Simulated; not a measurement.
# B2Na2P4Cs4, a composed functional: a self-consistent calculation at fixed positions

Program: an electronic-structure code (development build), plane waves with its own PAW datasets. The cell is a known structure type with other elements put in, then strained and with its atoms displaced. It was generated, and needn't be a real material.

## Input

Lengths are in Å, energies in eV and positions fractional. Keys for the starting density, mixing and convergence are left out.

```yaml
crystal:
  lattice:
    - [0.010191, 5.307591, 0.010607]
    - [6.68116, -2.641002, 0.054504]
    - [-0.161552, 2.631678, -10.964373]
  atoms:
    - { symbol: B, position: [0.495549, 0.992863, 0.996618] }
    - { symbol: Na, position: [0.291555, 0.461569, 0.861486] }
    - { symbol: Na, position: [0.710158, 0.540603, 0.136452] }
    - { symbol: P, position: [0.45547, 0.301565, 0.375702] }
    - { symbol: P, position: [0.546562, 0.69872, 0.627455] }
    - { symbol: Cs, position: [0.02722, 0.856652, 0.814341] }
    - { symbol: Cs, position: [0.962196, 0.139538, 0.184361] }
    - { symbol: B, position: [0.51522, 0.510227, 0.493902] }
    - { symbol: P, position: [0.33102, 0.771059, 0.086557] }
    - { symbol: P, position: [0.681142, 0.247653, 0.911938] }
    - { symbol: Cs, position: [0.189713, 0.762582, 0.405138] }
    - { symbol: Cs, position: [0.835452, 0.233454, 0.583744] }
kpoints:
  mp_grid: { grid: [4, 3, 2], shift: [0.0, 0.5, 0.0] }
magnetization:
  spin_polarized: false
scf:
  occupations: { method: fermi_dirac }
  lower_state_search: "off"
hamiltonian:
  pseudopotentials: { kind: paw }
  xc: { exchange: r2scan, correlation: pbe }
basis:
  ecutwfc: 500
```

## Result

- Free energy: -29074.9981 eV per cell, -2422.9165 eV per atom (its zero depends on the PAW datasets)
- Energy extrapolated to zero smearing: -29074.9981 eV per cell
- Valence electrons: 80
- k-points at the start of the run: 14
- Spin: not polarised

Electrons near each atom are the smooth valence density's integral over a sphere (radii in Å: B 1.15, Na 1.40, P 1.39, Cs 1.40). The spheres may overlap, only waves up to 11 Å⁻¹ are summed, and the values aren't ionic charges.

| Atom | Electrons |
|---|---|
| B 1 | 2.76 |
| Na 2 | 8.19 |
| Na 3 | 8.18 |
| P 4 | 4.59 |
| P 5 | 4.55 |
| Cs 6 | 6.71 |
| Cs 7 | 6.71 |
| B 8 | 2.74 |
| P 9 | 4.66 |
| P 10 | 4.48 |
| Cs 11 | 6.71 |
| Cs 12 | 6.71 |

Long-wave Fourier components of the smooth valence density, as its integral over the cell times exp(-iG·r), in electrons:

| h k l | d, Å | Re | Im |
|---|---|---|---|
| 0 0 1 | 10.968 | 5.36 | -0.29 |
| 0 1 0 | 6.684 | -8.06 | 0.40 |
| 0 1 -1 | 5.770 | 0.00 | 0.52 |
| 0 1 1 | 5.648 | -1.39 | 0.03 |
| 0 0 2 | 5.484 | 2.69 | 0.57 |
| 1 0 0 | 4.832 | -2.48 | 0.34 |
| 1 -1 1 | 4.812 | -4.91 | -0.08 |
| 1 0 1 | 4.806 | 2.90 | 0.59 |
| 1 -1 0 | 4.802 | 0.48 | 0.80 |
| 0 1 -2 | 4.291 | -2.32 | 0.07 |
| 0 1 2 | 4.190 | -0.48 | -1.12 |
| 1 0 -1 | 4.117 | -4.42 | -0.20 |
| 1 -1 2 | 4.096 | -5.15 | -0.19 |
| 1 -1 -1 | 4.076 | 9.34 | -1.30 |

This state isn't known to be the ground state.
